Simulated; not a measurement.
# Pt4Zn4, PBE: a self-consistent calculation at fixed positions

Program: an electronic-structure code (development build), plane waves with its own PAW datasets. The cell is a slab in vacuum. It was generated, and needn't be a real material.

## Input

Lengths are in Å, energies in eV and positions fractional. Keys for the starting density, mixing and convergence are left out.

```yaml
crystal:
  lattice:
    - [2.919554, 0.0, 0.0]
    - [0.044624, -2.902233, 0.0]
    - [0.0, 0.0, 26.275772]
  atoms:
    - { symbol: Pt, position: [0.030052, 0.032547, 0.033411] }
    - { symbol: Pt, position: [0.03883, 0.951088, 0.162282] }
    - { symbol: Pt, position: [0.065641, 0.916655, 0.294237] }
    - { symbol: Pt, position: [0.014066, 0.898612, 0.418882] }
    - { symbol: Zn, position: [0.48933, 0.503145, 0.095416] }
    - { symbol: Zn, position: [0.434994, 0.477815, 0.22761] }
    - { symbol: Zn, position: [0.546049, 0.420215, 0.359109] }
    - { symbol: Zn, position: [0.558098, 0.38325, 0.488069] }
kpoints:
  mp_grid: { grid: [6, 6, 1], shift: [0.0, 0.5, 0.0] }
magnetization:
  spin_polarized: false
scf:
  occupations: { method: fermi_dirac }
  lower_state_search: "off"
hamiltonian:
  pseudopotentials: { kind: paw }
  xc: pbe
basis:
  ecutwfc: 420
```

## Result

- Free energy: -63370.2642 eV per cell, -7921.2830 eV per atom (its zero depends on the PAW datasets)
- Energy extrapolated to zero smearing: -63370.2288 eV per cell
- Valence electrons: 120
- k-points at the start of the run: 18
- Spin: not polarised

Electrons near each atom are the smooth valence density's integral over a sphere (radii in Å: Pt 1.40, Zn 1.40). The spheres may overlap, only waves up to 11 Å⁻¹ are summed, and the values aren't ionic charges.

| Atom | Electrons |
|---|---|
| Pt 1 | 16.87 |
| Pt 2 | 17.04 |
| Pt 3 | 17.07 |
| Pt 4 | 17.10 |
| Zn 5 | 11.55 |
| Zn 6 | 11.60 |
| Zn 7 | 11.66 |
| Zn 8 | 11.08 |

Long-wave Fourier components of the smooth valence density, as its integral over the cell times exp(-iG·r), in electrons:

| h k l | d, Å | Re | Im |
|---|---|---|---|
| 0 0 1 | 26.276 | -1.57 | -73.5 |
| 0 0 2 | 13.138 | 4.64 | 0.48 |
| 0 0 3 | 8.759 | 0.37 | -25.4 |
| 0 0 4 | 6.569 | 2.63 | -1.66 |
| 0 0 5 | 5.255 | 0.49 | -13.6 |
| 0 0 6 | 4.379 | 4.48 | -2.82 |
| 0 0 7 | 3.754 | 3.55 | -12.6 |
| 0 0 8 | 3.284 | -0.99 | -13.5 |
| 0 0 9 | 2.920 | -11.1 | -3.18 |
| 1 0 0 | 2.919 | 9.31 | -8.32 |
| 0 1 0 | 2.902 | 8.06 | 2.14 |
| 1 0 1 | 2.901 | -0.27 | -13.0 |
| 1 0 -1 | 2.901 | 17.1 | -0.32 |
| 0 1 1 | 2.885 | 13.9 | -3.99 |

This state isn't known to be the ground state.
